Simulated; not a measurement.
# Se4Na4K4, PBE: a self-consistent calculation at fixed positions

Program: an electronic-structure code (development build), plane waves with its own PAW datasets. The cell is a slab in vacuum. It was generated, and needn't be a real material.

## Input

Lengths are in Å, energies in eV and positions fractional. Keys for the starting density, mixing and convergence are left out.

```yaml
crystal:
  lattice:
    - [4.867738, 0.0, 0.0]
    - [0.052257, -8.104151, 0.0]
    - [0.0, 0.0, 24.25683994]
  atoms:
    - { symbol: Se, position: [0.249723, 0.240124, 0.63684316] }
    - { symbol: Se, position: [0.757823, 0.297239, 0.46244585] }
    - { symbol: Se, position: [0.24655, 0.731989, 0.53523701] }
    - { symbol: Se, position: [0.727058, 0.763933, 0.35690235] }
    - { symbol: Na, position: [0.22985, 0.352156, 0.5195379] }
    - { symbol: Na, position: [0.731095, 0.147651, 0.35041663] }
    - { symbol: Na, position: [0.247203, 0.872915, 0.64958338] }
    - { symbol: Na, position: [0.772615, 0.655989, 0.47378329] }
    - { symbol: K, position: [0.213539, 0.479146, 0.38554208] }
    - { symbol: K, position: [0.762498, 0.022993, 0.5627417] }
    - { symbol: K, position: [0.272281, 0.983427, 0.43440974] }
    - { symbol: K, position: [0.741313, 0.52569, 0.61186817] }
kpoints:
  mp_grid: { grid: [4, 3, 1], shift: [0.5, 0.0, 0.0] }
magnetization:
  spin_polarized: false
scf:
  occupations: { method: fermi_dirac }
  lower_state_search: "off"
hamiltonian:
  pseudopotentials: { kind: paw }
  xc: pbe
efield:
  axis: 3
  dipole_correction: true
basis:
  ecutwfc: 420
```

## Result

- Free energy: -33982.7610 eV per cell, -2831.8967 eV per atom (its zero depends on the PAW datasets)
- Energy extrapolated to zero smearing: -33982.7482 eV per cell
- Valence electrons: 136
- k-points at the start of the run: 6
- Spin: not polarised

Electrons near each atom are the smooth valence density's integral over a sphere (radii in Å: Se 1.40, Na 1.40, K 1.40). The spheres may overlap, only waves up to 11 Å⁻¹ are summed, and the values aren't ionic charges.

| Atom | Electrons |
|---|---|
| Se 1 | 14.89 |
| Se 2 | 15.03 |
| Se 3 | 15.00 |
| Se 4 | 14.88 |
| Na 5 | 8.32 |
| Na 6 | 8.18 |
| Na 7 | 8.19 |
| Na 8 | 8.31 |
| K 9 | 7.83 |
| K 10 | 7.84 |
| K 11 | 7.85 |
| K 12 | 7.81 |

Long-wave Fourier components of the smooth valence density, as the integral over the cell of the density times exp(-iG·r), in electrons:

| h k l | d, Å | Re | Im |
|---|---|---|---|
| 0 0 1 | 24.257 | -109 | -1.25 |
| 0 0 2 | 12.128 | 48.1 | 1.11 |
| 0 1 0 | 8.104 | -2.66 | 0.01 |
| 0 0 3 | 8.086 | 6.55 | 0.19 |
| 0 1 1 | 7.686 | 13.5 | 1.29 |
| 0 1 -1 | 7.686 | -3.29 | -0.91 |
| 0 1 2 | 6.738 | -17.9 | -2.15 |
| 0 1 -2 | 6.738 | -1.83 | 1.46 |
| 0 0 4 | 6.064 | -23.9 | -0.98 |
| 0 1 3 | 5.724 | 9.08 | 1.71 |
| 0 1 -3 | 5.724 | 14.5 | -2.32 |
| 1 0 0 | 4.868 | 1.08 | -0.02 |
| 0 1 4 | 4.855 | 8.73 | -0.29 |
| 0 1 -4 | 4.855 | -25.8 | 3.66 |

This state isn't known to be the ground state.
